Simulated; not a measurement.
# P2IrSi4Al6, r2SCAN: a self-consistent calculation at fixed positions

Program: an electronic-structure code (development build), plane waves with its own PAW datasets. The cell is a known structure type with other elements put in, at an estimated volume. It was generated, and needn't be a real material.

## Input

Lengths are in Å, energies in eV and positions fractional. Keys for the starting density, mixing and convergence are left out.

```yaml
crystal:
  lattice:
    - [3.975434, 0.0, 0.0]
    - [-1.987717, 3.442829, 0.0]
    - [-1.987717, 1.147606, 16.252067]
  atoms:
    - { symbol: P, position: [0.4336, 0.5664, 0.3009] }
    - { symbol: P, position: [0.5664, 0.4336, 0.6991] }
    - { symbol: Ir, position: [0.0, 0.0, 0.0] }
    - { symbol: Si, position: [0.13524, 0.86476, 0.40572] }
    - { symbol: Si, position: [0.86476, 0.13524, 0.59428] }
    - { symbol: Si, position: [0.7335, 0.2665, 0.2004] }
    - { symbol: Si, position: [0.2665, 0.7335, 0.7996] }
    - { symbol: Al, position: [0.8149, 0.1851, 0.4446] }
    - { symbol: Al, position: [0.1851, 0.8149, 0.5554] }
    - { symbol: Al, position: [0.68168, 0.31832, 0.04494] }
    - { symbol: Al, position: [0.31832, 0.68168, 0.95506] }
    - { symbol: Al, position: [0.04966, 0.95034, 0.14898] }
    - { symbol: Al, position: [0.95034, 0.04966, 0.85102] }
kpoints:
  mp_grid: { grid: [5, 5, 2], shift: [0.0, 0.0, 0.0] }
magnetization:
  spin_polarized: false
scf:
  occupations: { method: fermi_dirac, width: 0.0123 }
  lower_state_search: "off"
hamiltonian:
  pseudopotentials: { kind: paw }
  xc: r2scan
basis:
  ecutwfc: 500
```

## Result

- Free energy: -19263.0370 eV per cell, -1481.7721 eV per atom (its zero depends on the PAW datasets)
- Energy extrapolated to zero smearing: -19263.0354 eV per cell
- Valence electrons: 61
- k-points at the start of the run: 18
- Spin: not polarised

Electrons near each atom are the smooth valence density's integral over a sphere (radii in Å: P 1.39, Ir 1.40, Si 1.40, Al 1.40). The spheres may overlap, only waves up to 11 Å⁻¹ are summed, and the values aren't ionic charges.

| Atom | Electrons |
|---|---|
| P 1 | 4.07 |
| P 2 | 4.07 |
| Ir 3 | 16.73 |
| Si 4 | 3.56 |
| Si 5 | 3.56 |
| Si 6 | 3.44 |
| Si 7 | 3.44 |
| Al 8 | 2.42 |
| Al 9 | 2.42 |
| Al 10 | 2.76 |
| Al 11 | 2.76 |
| Al 12 | 2.43 |
| Al 13 | 2.43 |

Long-wave Fourier components of the smooth valence density, as its integral over the cell times exp(-iG·r), in electrons:

| h k l | d, Å | Re | Im |
|---|---|---|---|
| 0 0 1 | 16.252 | 13.1 | 0.00 |
| 0 0 2 | 8.126 | 12.3 | 0.00 |
| 0 0 3 | 5.417 | 14.2 | 0.00 |
| 0 0 4 | 4.063 | 12.2 | 0.00 |
| 0 1 0 | 3.434 | 10.5 | 0.00 |
| 1 0 0 | 3.434 | 10.5 | 0.00 |
| 1 -1 -1 | 3.434 | 10.5 | 0.00 |
| 0 1 1 | 3.409 | 10.0 | 0.00 |
| 1 0 -1 | 3.409 | 10.0 | 0.00 |
| 1 -1 0 | 3.409 | 10.0 | 0.00 |
| 0 1 -1 | 3.313 | 10.5 | 0.00 |
| 1 0 1 | 3.313 | 10.5 | 0.00 |
| 1 -1 -2 | 3.313 | 10.6 | 0.00 |
| 0 0 5 | 3.250 | 12.5 | 0.00 |

This state isn't known to be the ground state.
